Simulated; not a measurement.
# F3CoLa, LC-ωPBE: a self-consistent calculation at fixed positions

Program: an electronic-structure code (development build), plane waves with its own PAW datasets. The cell is a known structure type with other elements put in, at an estimated volume. It was generated, and needn't be a real material.

## Input

Lengths are in Å, energies in eV and positions fractional. Keys for the starting density, mixing and convergence are left out.

```yaml
crystal:
  lattice:
    - [4.006401, 0.0, 0.0]
    - [0.0, 4.006401, 0.0]
    - [0.0, 0.0, 4.006401]
  atoms:
    - { symbol: F, position: [0.5, 0.5, 0.0], spin: 0.0 }
    - { symbol: F, position: [0.0, 0.5, 0.5], spin: 0.0 }
    - { symbol: F, position: [0.5, 0.0, 0.5], spin: 0.0 }
    - { symbol: Co, position: [0.5, 0.5, 0.5], spin: 3.0 }
    - { symbol: La, position: [0.0, 0.0, 0.0], spin: 0.0 }
kpoints:
  mp_grid: { grid: [3, 3, 3], shift: [0, 0, 0] }
magnetization:
  spin_polarized: true
scf:
  occupations: { method: fermi_dirac }
hamiltonian:
  pseudopotentials: { kind: paw }
  xc: lc_wpbe
basis:
  ecutwfc: 420
```

## Result

The hybrid ran on the mesh above. Its free energy and density were then corrected to a 5×5×5 mesh, by adding the change that a PBE run showed between the two meshes.

- Free energy: -13803.6173 eV per cell, -2760.7235 eV per atom (its zero depends on the PAW datasets)
- Valence electrons: 49
- k-points at the start of the run: 4
- Spin: collinear
- Total spin moment of the cell: about 3.0 μB

Electrons near each atom are the smooth valence density's integral over a sphere (radii in Å: F 0.96, Co 1.39, La 1.40). The spheres may overlap, only waves up to 11 Å⁻¹ are summed, and the values aren't ionic charges. The spin moments are the program's own, from other spheres that don't overlap.

| Atom | Electrons | Spin moment, μB |
|---|---|---|
| F 1 | 6.78 | 0.06 |
| F 2 | 6.78 | 0.06 |
| F 3 | 6.78 | 0.06 |
| Co 4 | 17.15 | 1.81 |
| La 5 | 8.02 | 0.33 |

Long-wave Fourier components of the smooth valence density, as its integral over the cell times exp(-iG·r), in electrons:

| h k l | d, Å | Re | Im |
|---|---|---|---|
| 0 0 1 | 4.006 | -14.5 | 0.00 |
| 0 1 0 | 4.006 | -14.5 | 0.00 |
| 1 0 0 | 4.006 | -14.5 | 0.00 |
| 0 1 1 | 2.833 | 10.6 | 0.00 |
| 0 1 -1 | 2.833 | 10.6 | 0.00 |
| 1 0 1 | 2.833 | 10.6 | 0.00 |
| 1 0 -1 | 2.833 | 10.6 | 0.00 |
| 1 1 0 | 2.833 | 10.6 | 0.00 |
| 1 -1 0 | 2.833 | 10.6 | 0.00 |
| 1 1 1 | 2.313 | 5.07 | 0.00 |
| 1 1 -1 | 2.313 | 5.07 | 0.00 |
| 1 -1 1 | 2.313 | 5.07 | 0.00 |
| 1 -1 -1 | 2.313 | 5.07 | 0.00 |
| 0 0 2 | 2.003 | 23.3 | 0.00 |

A later search on this cell and these settings reached a lower state, so the state above isn't the ground state. A hybrid can settle in a wrong state on a partly filled d or f shell, so these values are doubtful.
